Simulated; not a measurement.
# N3Ca3B, PBE: a self-consistent calculation at fixed positions

Program: an electronic-structure code (development build), plane waves with its own PAW datasets. The cell is strained, with displaced atoms. It was generated, and needn't be a real material.

## Input

Lengths are in Å, energies in eV and positions fractional. Keys for the starting density, mixing and convergence are left out.

```yaml
crystal:
  lattice:
    - [3.675253, 0.013099, 0.096939]
    - [0.013099, 3.554537, -0.001192]
    - [0.224324, -0.002758, 8.1297]
  atoms:
    - { symbol: "N", position: [0.009769, 0.00555, 0.337085] }
    - { symbol: "N", position: [0.0205, 0.973875, 0.65557] }
    - { symbol: Ca, position: [0.504189, 0.509465, 0.289599] }
    - { symbol: Ca, position: [0.49464, 0.529303, 0.736349] }
    - { symbol: "N", position: [0.494266, 0.49077, 0.994407] }
    - { symbol: Ca, position: [0.980232, 0.983668, 0.991086] }
    - { symbol: B, position: [0.988761, 0.999637, 0.499926] }
kpoints:
  mp_grid: { grid: [5, 5, 3], shift: [0.0, 0.0, 0.0] }
magnetization:
  spin_polarized: false
scf:
  occupations: { method: fermi_dirac }
  lower_state_search: "off"
hamiltonian:
  pseudopotentials: { kind: paw }
  xc: pbe
basis:
  ecutwfc: 420
```

## Result

- Free energy: -6765.4251 eV per cell, -966.4893 eV per atom (its zero depends on the PAW datasets)
- Energy extrapolated to zero smearing: -6765.4246 eV per cell
- Valence electrons: 48
- k-points at the start of the run: 38
- Spin: not polarised

Electrons near each atom are the smooth valence density's integral over a sphere (radii in Å: N 1.02, Ca 1.40, B 1.15). The spheres may overlap, only waves up to 11 Å⁻¹ are summed, and the values aren't ionic charges.

| Atom | Electrons |
|---|---|
| N 1 | 5.11 |
| N 2 | 5.16 |
| Ca 3 | 8.53 |
| Ca 4 | 8.75 |
| N 5 | 4.77 |
| Ca 6 | 8.54 |
| B 7 | 4.73 |

Long-wave Fourier components of the smooth valence density, as the integral over the cell of the density times exp(-iG·r), in electrons:

| h k l | d, Å | Re | Im |
|---|---|---|---|
| 0 0 1 | 8.121 | 3.13 | 0.81 |
| 0 0 2 | 4.061 | -3.43 | 3.05 |
| 1 0 0 | 3.671 | -0.98 | -0.06 |
| 0 1 0 | 3.554 | -0.87 | 2.51 |
| 1 0 1 | 3.415 | -0.97 | 0.80 |
| 1 0 -1 | 3.280 | -1.95 | 1.00 |
| 0 1 -1 | 3.257 | 0.04 | -0.05 |
| 0 1 1 | 3.255 | -2.81 | -0.13 |
| 1 0 2 | 2.799 | 9.87 | -0.47 |
| 0 0 3 | 2.707 | 18.7 | 0.50 |
| 0 1 -2 | 2.676 | 9.26 | 0.33 |
| 0 1 2 | 2.673 | 10.4 | -2.29 |
| 1 0 -2 | 2.653 | 10.2 | 2.17 |
| 1 1 0 | 2.563 | 24.5 | 0.09 |

This state isn't known to be the ground state.
